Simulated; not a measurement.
# Co9Ta4, a composed functional: a self-consistent calculation at fixed positions

Program: an electronic-structure code (development build), plane waves with its own PAW datasets. The system is an isolated atom, molecule or cluster in a periodic box.

## Input

Lengths are in Å, energies in eV and positions fractional. Keys for the starting density, mixing and convergence are left out.

```yaml
crystal:
  lattice:
    - [13.479015, 0.0, 0.0]
    - [0.0, 13.298446, 0.0]
    - [0.0, 0.0, 13.62865]
  atoms:
    - { symbol: Co, position: [0.52712833, 0.44475614, 0.678647574] }
    - { symbol: Co, position: [0.67508015, 0.483119299, 0.564604019] }
    - { symbol: Co, position: [0.636568127, 0.638229067, 0.460950189] }
    - { symbol: Ta, position: [0.575436671, 0.62450916, 0.638436872] }
    - { symbol: Co, position: [0.557313862, 0.522807997, 0.321352426] }
    - { symbol: Co, position: [0.447860303, 0.329331686, 0.54870931] }
    - { symbol: Co, position: [0.32491985, 0.553627541, 0.446133974] }
    - { symbol: Co, position: [0.589791291, 0.368595789, 0.429797543] }
    - { symbol: Co, position: [0.506546529, 0.518405875, 0.505242625] }
    - { symbol: Ta, position: [0.357498177, 0.499951222, 0.614158523] }
    - { symbol: Ta, position: [0.419717385, 0.397669137, 0.370813554] }
    - { symbol: Co, position: [0.397604041, 0.670623092, 0.584436299] }
    - { symbol: Ta, position: [0.470823139, 0.670668314, 0.404543143] }
kpoints:
  mp_grid: { grid: [1, 1, 1], shift: [0.0, 0.0, 0.0] }
magnetization:
  spin_polarized: false
scf:
  occupations: { method: fermi_dirac }
  lower_state_search: "off"
hamiltonian:
  pseudopotentials: { kind: paw }
  xc:
    exchange: { pbe: { weight: 1.0, kappa: 0.946, mu: 0.1533 } }
    correlation: pbe
total_charge: 1
basis:
  ecutwfc: 420
```

## Result

- Free energy: -85230.3113 eV per cell, -6556.1778 eV per atom (its zero depends on the PAW datasets)
- Energy extrapolated to zero smearing: -85229.7807 eV per cell
- Valence electrons: 204
- k-points at the start of the run: 1
- Spin: not polarised

Electrons near each atom are the smooth valence density's integral over a sphere (radii in Å: Co 1.39, Ta 1.40). The spheres may overlap, only waves up to 11 Å⁻¹ are summed, and the values aren't ionic charges.

| Atom | Electrons |
|---|---|
| Co 1 | 16.45 |
| Co 2 | 16.34 |
| Co 3 | 16.56 |
| Ta 4 | 11.09 |
| Co 5 | 16.40 |
| Co 6 | 16.31 |
| Co 7 | 16.57 |
| Co 8 | 16.37 |
| Co 9 | 17.17 |
| Ta 10 | 11.15 |
| Ta 11 | 11.00 |
| Co 12 | 16.60 |
| Ta 13 | 11.13 |

Long-wave Fourier components of the smooth valence density, as its integral over the cell times exp(-iG·r), in electrons:

| h k l | d, Å | Re | Im |
|---|---|---|---|
| 0 0 1 | 13.629 | -160 | 5.55 |
| 1 0 0 | 13.479 | -160 | 3.35 |
| 0 1 0 | 13.298 | -156 | 15.1 |
| 1 0 1 | 9.584 | 125 | -4.68 |
| 1 0 -1 | 9.584 | 121 | 2.28 |
| 0 1 1 | 9.518 | 119 | -17.3 |
| 0 1 -1 | 9.518 | 121 | -8.95 |
| 1 1 0 | 9.467 | 122 | -13.0 |
| 1 -1 0 | 9.467 | 118 | 2.26 |
| 1 1 1 | 7.775 | -91.1 | 13.2 |
| 1 1 -1 | 7.775 | -93.3 | 5.40 |
| 1 -1 1 | 7.775 | -87.3 | -3.06 |
| 1 -1 -1 | 7.775 | -87.9 | -4.19 |
| 0 0 2 | 6.814 | 68.2 | -6.46 |

This state isn't known to be the ground state.
